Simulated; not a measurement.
# Cr8, a composed functional: a self-consistent calculation at fixed positions

Program: an electronic-structure code (development build), plane waves with its own PAW datasets. The cell is a known structure type with other elements put in, then strained and with its atoms displaced. It was generated, and needn't be a real material.

## Input

Lengths are in Å, energies in eV and positions fractional. Keys for the starting density, mixing and convergence are left out.

```yaml
crystal:
  lattice:
    - [4.705793, -0.052842, 0.054129]
    - [-0.052842, 4.559692, 0.048083]
    - [0.054129, 0.048083, 4.545178]
  atoms:
    - { symbol: Cr, position: [0.258326, 0.990567, 0.491517] }
    - { symbol: Cr, position: [0.444049, 0.751056, 0.959776] }
    - { symbol: Cr, position: [0.754169, 0.968968, 0.496138] }
    - { symbol: Cr, position: [0.473406, 0.235679, 0.9813] }
    - { symbol: Cr, position: [0.989408, 0.504122, 0.751516] }
    - { symbol: Cr, position: [0.99862, 0.502704, 0.246034] }
    - { symbol: Cr, position: [0.988698, 0.992544, 0.980233] }
    - { symbol: Cr, position: [0.502679, 0.494331, 0.517361] }
kpoints:
  mp_grid: { grid: [4, 4, 4], shift: [0.5, 0.0, 0.0] }
magnetization:
  spin_polarized: false
scf:
  occupations: { method: gaussian, width: 0.0125 }
  lower_state_search: "off"
hamiltonian:
  pseudopotentials: { kind: paw }
  xc: { exchange: r2scan, correlation: pbe }
basis:
  ecutwfc: 500
```

## Result

- Free energy: -27053.9262 eV per cell, -3381.7408 eV per atom (its zero depends on the PAW datasets)
- Energy extrapolated to zero smearing: -27053.9260 eV per cell
- Valence electrons: 112
- k-points at the start of the run: 32
- Spin: not polarised

Electrons near each atom are the smooth valence density's integral over a sphere (radii in Å: Cr 1.40). The spheres may overlap, only waves up to 11 Å⁻¹ are summed, and the values aren't ionic charges.

| Atom | Electrons |
|---|---|
| Cr 1 | 13.86 |
| Cr 2 | 14.01 |
| Cr 3 | 13.84 |
| Cr 4 | 13.88 |
| Cr 5 | 13.95 |
| Cr 6 | 13.83 |
| Cr 7 | 13.93 |
| Cr 8 | 13.92 |

Long-wave Fourier components of the smooth valence density, as its integral over the cell times exp(-iG·r), in electrons:

| h k l | d, Å | Re | Im |
|---|---|---|---|
| 1 0 0 | 4.704 | 0.53 | -4.07 |
| 0 1 0 | 4.558 | 0.90 | 3.63 |
| 0 0 1 | 4.543 | -0.06 | 6.08 |
| 1 -1 0 | 3.312 | -1.62 | -2.27 |
| 1 0 1 | 3.308 | 1.67 | -7.88 |
| 0 1 1 | 3.253 | -0.67 | -2.40 |
| 1 1 0 | 3.236 | -0.82 | 1.15 |
| 1 0 -1 | 3.230 | 1.48 | -1.09 |
| 0 1 -1 | 3.184 | 2.02 | -1.39 |
| 1 -1 1 | 2.678 | -4.20 | 1.41 |
| 1 1 1 | 2.676 | 2.74 | 3.90 |
| 1 -1 -1 | 2.675 | -2.87 | -1.34 |
| 1 1 -1 | 2.597 | 0.56 | -1.13 |
| 2 0 0 | 2.352 | 28.6 | 10.7 |

This state isn't known to be the ground state.
